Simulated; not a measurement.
# F8Ba2Cu2, r2SCAN: a self-consistent calculation at fixed positions

Program: an electronic-structure code (development build), plane waves with its own PAW datasets. The cell is disordered. It was generated, and needn't be a real material.

## Input

Lengths are in Å, energies in eV and positions fractional. Keys for the starting density, mixing and convergence are left out.

```yaml
crystal:
  lattice:
    - [4.949903, 0.694674, -1.193297]
    - [1.118676, 6.189155, 1.020712]
    - [3.339997, -0.649766, 5.42757]
  atoms:
    - { symbol: F, position: [0.238898, 0.021348, 0.401783] }
    - { symbol: F, position: [0.416577, 0.896292, 0.806588] }
    - { symbol: F, position: [0.021319, 0.874245, 0.350749] }
    - { symbol: F, position: [0.260012, 0.439489, 0.624674] }
    - { symbol: F, position: [0.890406, 0.713469, 0.642347] }
    - { symbol: F, position: [0.483508, 0.660339, 0.180884] }
    - { symbol: F, position: [0.090212, 0.68031, 0.82923] }
    - { symbol: F, position: [0.251358, 0.875051, 0.087158] }
    - { symbol: Ba, position: [0.714702, 0.047178, 0.038624] }
    - { symbol: Ba, position: [0.006142, 0.458498, 0.256009] }
    - { symbol: Cu, position: [0.550994, 0.530838, 0.783952] }
    - { symbol: Cu, position: [0.605039, 0.135007, 0.553183] }
kpoints:
  mp_grid: { grid: [4, 3, 3], shift: [0.5, 0.0, 0.5] }
magnetization:
  spin_polarized: false
scf:
  occupations: { method: fermi_dirac }
  lower_state_search: "off"
hamiltonian:
  pseudopotentials: { kind: paw }
  xc: r2scan
basis:
  ecutwfc: 500
```

## Result

- Free energy: -31660.2101 eV per cell, -2638.3508 eV per atom (its zero depends on the PAW datasets)
- Energy extrapolated to zero smearing: -31660.1543 eV per cell
- Valence electrons: 114
- k-points at the start of the run: 18
- Spin: not polarised

Electrons near each atom are the smooth valence density's integral over a sphere (radii in Å: F 0.96, Ba 1.40, Cu 1.40). The spheres may overlap, only waves up to 11 Å⁻¹ are summed, and the values aren't ionic charges.

| Atom | Electrons |
|---|---|
| F 1 | 6.67 |
| F 2 | 6.64 |
| F 3 | 6.62 |
| F 4 | 6.63 |
| F 5 | 6.61 |
| F 6 | 6.71 |
| F 7 | 6.67 |
| F 8 | 6.65 |
| Ba 9 | 7.30 |
| Ba 10 | 7.28 |
| Cu 11 | 18.00 |
| Cu 12 | 17.96 |

Long-wave Fourier components of the smooth valence density, as the integral over the cell of the density times exp(-iG·r), in electrons:

| h k l | d, Å | Re | Im |
|---|---|---|---|
| 0 1 0 | 6.137 | 1.46 | 14.6 |
| 0 0 1 | 6.117 | -10.6 | 17.2 |
| 1 0 0 | 4.774 | -19.9 | -2.16 |
| 0 1 1 | 4.460 | -10.5 | -0.42 |
| 1 0 1 | 4.380 | -9.36 | -24.9 |
| 1 1 0 | 4.296 | 12.5 | 10.9 |
| 0 1 -1 | 4.216 | -6.02 | 34.1 |
| 1 1 1 | 4.101 | -0.61 | -17.8 |
| 1 -1 0 | 3.397 | -8.21 | -11.5 |
| 1 0 -1 | 3.351 | 6.97 | 14.2 |
| 1 -1 1 | 3.196 | 5.41 | 13.9 |
| 1 1 -1 | 3.126 | 20.8 | -20.7 |
| 0 2 0 | 3.069 | 17.8 | -13.5 |
| 0 0 2 | 3.059 | -11.5 | -5.64 |

This state isn't known to be the ground state.
